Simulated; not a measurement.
# Ho6Bi2, PBE: a self-consistent calculation at fixed positions

Program: an electronic-structure code (development build), plane waves with its own PAW datasets. The cell is a crystal's, with a point defect. It was generated, and needn't be a real material.

## Input

Lengths are in Å, energies in eV and positions fractional. Keys for the starting density, mixing and convergence are left out.

```yaml
crystal:
  lattice:
    - [8.334008, 0.34852, 0.012803]
    - [-3.865177, 6.951581, -0.106091]
    - [0.006485, -0.058305, 4.20577]
  atoms:
    - { symbol: Ho, position: [0.251369, 0.016907, 0.921149] }
    - { symbol: Ho, position: [0.76524, 0.780705, 0.004903] }
    - { symbol: Ho, position: [0.997801, 0.280491, 0.037522] }
    - { symbol: Ho, position: [0.595587, 0.98715, 0.529007] }
    - { symbol: Ho, position: [0.329067, 0.349509, 0.555153] }
    - { symbol: Ho, position: [0.967614, 0.589729, 0.505838] }
    - { symbol: Bi, position: [0.316889, 0.665218, 0.088242] }
    - { symbol: Bi, position: [0.665883, 0.32247, 0.014082] }
kpoints:
  mp_grid: { grid: [3, 3, 4], shift: [0.0, 0.5, 0.5] }
magnetization:
  spin_polarized: false
scf:
  occupations: { method: fermi_dirac }
  lower_state_search: "off"
hamiltonian:
  pseudopotentials: { kind: paw }
  xc: pbe
basis:
  ecutwfc: 420
```

## Result

- Free energy: -92697.3393 eV per cell, -11587.1674 eV per atom (its zero depends on the PAW datasets)
- Energy extrapolated to zero smearing: -92695.3786 eV per cell
- Valence electrons: 156
- k-points at the start of the run: 18
- Spin: not polarised

Electrons near each atom are the smooth valence density's integral over a sphere (radii in Å: Ho 1.40, Bi 1.40). The spheres may overlap, only waves up to 11 Å⁻¹ are summed, and the values aren't ionic charges.

| Atom | Electrons |
|---|---|
| Ho 1 | 19.02 |
| Ho 2 | 18.94 |
| Ho 3 | 19.07 |
| Ho 4 | 18.98 |
| Ho 5 | 18.99 |
| Ho 6 | 18.99 |
| Bi 7 | 13.04 |
| Bi 8 | 13.06 |

Long-wave Fourier components of the smooth valence density, as its integral over the cell times exp(-iG·r), in electrons:

| h k l | d, Å | Re | Im |
|---|---|---|---|
| 1 0 0 | 7.453 | 2.55 | -2.66 |
| 0 1 0 | 7.105 | -1.81 | -6.31 |
| 1 -1 0 | 6.925 | -7.60 | 2.53 |
| 1 1 0 | 4.273 | -36.0 | 2.92 |
| 0 0 1 | 4.205 | 18.4 | 6.00 |
| 2 -1 0 | 4.156 | -9.22 | -12.1 |
| 1 -2 0 | 3.974 | -5.14 | 0.59 |
| 2 0 0 | 3.726 | -15.0 | 7.06 |
| 1 0 -1 | 3.678 | 5.50 | 9.21 |
| 0 1 -1 | 3.664 | 6.32 | -10.3 |
| 1 0 1 | 3.646 | 19.0 | -1.62 |
| 1 -1 1 | 3.623 | 23.9 | 7.55 |
| 0 1 1 | 3.575 | 16.3 | 9.59 |
| 1 -1 -1 | 3.566 | -0.26 | -6.26 |

This state isn't known to be the ground state.
